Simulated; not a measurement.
# As2Mg2O9Cs2, a composed functional: a self-consistent calculation at fixed positions

Program: an electronic-structure code (development build), plane waves with its own PAW datasets. The cell is a known structure type with other elements put in, at an estimated volume. It was generated, and needn't be a real material.

## Input

Lengths are in Å, energies in eV and positions fractional. Keys for the starting density, mixing and convergence are left out.

```yaml
crystal:
  lattice:
    - [7.372094, 0.0, 0.0]
    - [-0.757114, 8.327379, 0.0]
    - [-1.605782, -1.67103, 4.568552]
  atoms:
    - { symbol: As, position: [0.8555, 0.2769, 0.1248] }
    - { symbol: As, position: [0.1445, 0.7231, 0.8752] }
    - { symbol: Mg, position: [0.7241, 0.4694, 0.6738] }
    - { symbol: Mg, position: [0.2759, 0.5306, 0.3262] }
    - { symbol: O, position: [0.79, 0.2812, 0.436] }
    - { symbol: O, position: [0.21, 0.7188, 0.564] }
    - { symbol: O, position: [0.772, 0.1098, 0.878] }
    - { symbol: O, position: [0.228, 0.8902, 0.122] }
    - { symbol: O, position: [0.762, 0.432, 0.041] }
    - { symbol: O, position: [0.238, 0.568, 0.959] }
    - { symbol: O, position: [0.913, 0.6721, 0.792] }
    - { symbol: O, position: [0.087, 0.3279, 0.208] }
    - { symbol: O, position: [0.5, 0.5, 0.5] }
    - { symbol: Cs, position: [0.7033, 0.8477, 0.2835] }
    - { symbol: Cs, position: [0.2967, 0.1523, 0.7165] }
kpoints:
  mp_grid: { grid: [3, 3, 4], shift: [0.0, 0.5, 0.0] }
magnetization:
  spin_polarized: false
scf:
  occupations: { method: methfessel_paxton, width: 0.1728 }
  lower_state_search: "off"
hamiltonian:
  pseudopotentials: { kind: paw }
  xc: { exchange: r2scan, correlation: pbe }
basis:
  ecutwfc: 500
```

## Result

- Free energy: -30068.2611 eV per cell, -2004.5507 eV per atom (its zero depends on the PAW datasets)
- Energy extrapolated to zero smearing: -30068.2528 eV per cell
- Valence electrons: 122
- k-points at the start of the run: 19
- Spin: not polarised

Electrons near each atom are the smooth valence density's integral over a sphere (radii in Å: As 1.40, Mg 1.40, O 0.95, Cs 1.40). The spheres may overlap, only waves up to 11 Å⁻¹ are summed, and the values aren't ionic charges.

| Atom | Electrons |
|---|---|
| As 1 | 18.01 |
| As 2 | 18.01 |
| Mg 3 | 10.75 |
| Mg 4 | 10.75 |
| O 5 | 5.71 |
| O 6 | 5.71 |
| O 7 | 6.04 |
| O 8 | 6.04 |
| O 9 | 5.89 |
| O 10 | 5.89 |
| O 11 | 5.92 |
| O 12 | 5.92 |
| O 13 | 5.73 |
| Cs 14 | 6.69 |
| Cs 15 | 6.69 |

Long-wave Fourier components of the smooth valence density, as its integral over the cell times exp(-iG·r), in electrons:

| h k l | d, Å | Re | Im |
|---|---|---|---|
| 0 1 0 | 7.821 | -29.5 | 0.00 |
| 1 0 0 | 6.856 | 18.9 | 0.00 |
| 1 -1 0 | 5.766 | -31.7 | 0.00 |
| 0 1 -1 | 4.712 | 21.0 | 0.00 |
| 1 1 0 | 4.705 | 29.4 | 0.00 |
| 1 0 -1 | 4.645 | 16.8 | 0.00 |
| 0 0 1 | 4.569 | 12.9 | 0.00 |
| 1 1 -1 | 4.428 | 13.7 | 0.00 |
| 0 2 0 | 3.910 | -10.9 | 0.00 |
| 1 -2 0 | 3.738 | -9.70 | 0.00 |
| 1 -1 -1 | 3.667 | -47.5 | 0.00 |
| 0 2 -1 | 3.655 | -36.7 | 0.00 |
| 1 -1 1 | 3.501 | 9.94 | 0.00 |
| 0 1 1 | 3.461 | -9.02 | 0.00 |

This state isn't known to be the ground state.
